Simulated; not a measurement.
# CsSbF6Sr2H2I2, PBE: a self-consistent calculation at fixed positions

Program: an electronic-structure code (development build), plane waves with its own PAW datasets. The cell is a stack of two films. It was generated, and needn't be a real material.

## Input

Lengths are in Å, energies in eV and positions fractional. Keys for the starting density, mixing and convergence are left out.

```yaml
crystal:
  lattice:
    - [5.035636, -0.075938, -0.203249]
    - [0.117839, -7.960398, 0.264799]
    - [-0.344167, -0.288947, 8.487661]
  atoms:
    - { symbol: Cs, position: [0.777446, 0.878532, 0.292533] }
    - { symbol: Sb, position: [0.280601, 0.390837, 0.299955] }
    - { symbol: F, position: [0.429643, 0.191546, 0.382862] }
    - { symbol: F, position: [0.261595, 0.915026, 0.047493] }
    - { symbol: F, position: [0.563671, 0.507404, 0.341736] }
    - { symbol: F, position: [0.095778, 0.576468, 0.203457] }
    - { symbol: F, position: [0.393031, 0.342311, 0.079649] }
    - { symbol: F, position: [0.005574, 0.255708, 0.225678] }
    - { symbol: Sr, position: [0.280331, 0.026477, 0.601405] }
    - { symbol: Sr, position: [0.784315, 0.656299, 0.864129] }
    - { symbol: H, position: [0.288263, 0.845817, 0.860323] }
    - { symbol: H, position: [0.795049, 0.850935, 0.587796] }
    - { symbol: I, position: [0.277977, 0.54397, 0.61531] }
    - { symbol: I, position: [0.824188, 0.169392, 0.871722] }
kpoints:
  mp_grid: { grid: [4, 3, 2], shift: [0.0, 0.0, 0.5] }
magnetization:
  spin_polarized: false
scf:
  occupations: { method: fermi_dirac }
  lower_state_search: "off"
hamiltonian:
  pseudopotentials: { kind: paw }
  xc: pbe
basis:
  ecutwfc: 420
```

## Result

- Free energy: -39155.0619 eV per cell, -2796.7901 eV per atom (its zero depends on the PAW datasets)
- Energy extrapolated to zero smearing: -39155.0451 eV per cell
- Valence electrons: 122
- k-points at the start of the run: 12
- Spin: not polarised

Electrons near each atom are the smooth valence density's integral over a sphere (radii in Å: Cs 1.40, Sb 1.40, F 0.96, Sr 1.40, H 0.66, I 1.40). The spheres may overlap, only waves up to 11 Å⁻¹ are summed, and the values aren't ionic charges.

| Atom | Electrons |
|---|---|
| Cs 1 | 6.70 |
| Sb 2 | 14.69 |
| F 3 | 6.84 |
| F 4 | 6.58 |
| F 5 | 6.85 |
| F 6 | 6.79 |
| F 7 | 6.67 |
| F 8 | 6.75 |
| Sr 9 | 7.95 |
| Sr 10 | 7.88 |
| H 11 | 0.51 |
| H 12 | 0.62 |
| I 13 | 15.08 |
| I 14 | 15.06 |

Long-wave Fourier components of the smooth valence density, as its integral over the cell times exp(-iG·r), in electrons:

| h k l | d, Å | Re | Im |
|---|---|---|---|
| 0 0 1 | 8.452 | -1.59 | -14.2 |
| 0 1 0 | 7.943 | -15.9 | -17.5 |
| 0 1 1 | 5.999 | 0.07 | 9.20 |
| 0 1 -1 | 5.598 | 21.5 | -15.5 |
| 1 0 0 | 5.021 | -2.72 | -21.7 |
| 1 0 -1 | 4.482 | 26.1 | 13.5 |
| 1 1 0 | 4.311 | 2.50 | 19.4 |
| 0 0 2 | 4.226 | -15.4 | 6.70 |
| 1 -1 0 | 4.181 | 10.3 | 13.9 |
| 1 0 1 | 4.169 | -0.80 | 20.8 |
| 0 2 0 | 3.972 | 8.40 | -6.00 |
| 1 -1 -1 | 3.914 | -8.00 | 11.9 |
| 1 1 -1 | 3.893 | -3.46 | -26.0 |
| 0 1 2 | 3.843 | 27.2 | 10.2 |

This state isn't known to be the ground state.
